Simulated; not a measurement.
# B2BiS4LiRhF6, PBE: a self-consistent calculation at fixed positions

Program: an electronic-structure code (development build), plane waves with its own PAW datasets. The cell is a stack of two films. It was generated, and needn't be a real material.

## Input

Lengths are in Å, energies in eV and positions fractional. Keys for the starting density, mixing and convergence are left out.

```yaml
crystal:
  lattice:
    - [4.980548, -0.049488, 0.056496]
    - [-2.53999, 5.167188, -0.005587]
    - [0.106972, 0.042711, 9.898988]
  atoms:
    - { symbol: B, position: [0.485733, 0.076227, 0.361636] }
    - { symbol: Bi, position: [0.884322, 0.866304, 0.09776] }
    - { symbol: B, position: [0.793581, 0.716065, 0.511458] }
    - { symbol: S, position: [0.105968, 0.761978, 0.301636] }
    - { symbol: S, position: [0.410611, 0.385645, 0.414031] }
    - { symbol: S, position: [0.450243, 0.549639, 0.026988] }
    - { symbol: S, position: [0.789731, 0.197669, 0.168279] }
    - { symbol: Li, position: [0.407052, 0.853989, 0.706885] }
    - { symbol: Rh, position: [0.083746, 0.224907, 0.884857] }
    - { symbol: F, position: [0.694562, 0.185206, 0.600121] }
    - { symbol: F, position: [0.196196, 0.069843, 0.745965] }
    - { symbol: F, position: [0.676386, 0.991889, 0.844838] }
    - { symbol: F, position: [0.125767, 0.52999, 0.794548] }
    - { symbol: F, position: [0.594741, 0.599421, 0.649151] }
    - { symbol: F, position: [0.518154, 0.430856, 0.923244] }
kpoints:
  mp_grid: { grid: [4, 4, 2], shift: [0.0, 0.0, 0.0] }
magnetization:
  spin_polarized: false
scf:
  occupations: { method: fermi_dirac, width: 0.0953 }
  lower_state_search: "off"
hamiltonian:
  pseudopotentials: { kind: paw }
  xc: pbe
basis:
  ecutwfc: 420
```

## Result

- Free energy: -27760.4185 eV per cell, -1850.6946 eV per atom (its zero depends on the PAW datasets)
- Energy extrapolated to zero smearing: -27760.3346 eV per cell
- Valence electrons: 107
- k-points at the start of the run: 20
- Spin: not polarised

Electrons near each atom are the smooth valence density's integral over a sphere (radii in Å: B 1.15, Bi 1.40, S 1.32, Li 1.40, Rh 1.40, F 0.96). The spheres may overlap, only waves up to 11 Å⁻¹ are summed, and the values aren't ionic charges.

| Atom | Electrons |
|---|---|
| B 1 | 2.33 |
| Bi 2 | 13.21 |
| B 3 | 2.27 |
| S 4 | 5.23 |
| S 5 | 5.15 |
| S 6 | 7.75 |
| S 7 | 5.36 |
| Li 8 | 3.46 |
| Rh 9 | 16.86 |
| F 10 | 6.56 |
| F 11 | 6.71 |
| F 12 | 6.71 |
| F 13 | 6.72 |
| F 14 | 6.64 |
| F 15 | 7.11 |

Long-wave Fourier components of the smooth valence density, as its integral over the cell times exp(-iG·r), in electrons:

| h k l | d, Å | Re | Im |
|---|---|---|---|
| 0 0 1 | 9.897 | 21.7 | 21.5 |
| 0 1 0 | 5.141 | 4.72 | -10.2 |
| 0 0 2 | 4.948 | -5.12 | 6.77 |
| 0 1 1 | 4.580 | 16.9 | -5.91 |
| 0 1 -1 | 4.546 | -9.42 | -1.55 |
| 1 -1 0 | 4.516 | 20.6 | 10.9 |
| 1 0 0 | 4.447 | 3.61 | 4.20 |
| 1 -1 1 | 4.134 | 3.94 | 15.7 |
| 1 0 1 | 4.093 | 21.1 | -4.48 |
| 1 -1 -1 | 4.084 | 28.4 | 11.5 |
| 1 0 -1 | 4.021 | 5.76 | 1.27 |
| 0 1 2 | 3.582 | 8.89 | -7.72 |
| 0 1 -2 | 3.549 | -23.4 | 2.15 |
| 1 -1 2 | 3.363 | 4.75 | 0.88 |

This state isn't known to be the ground state.
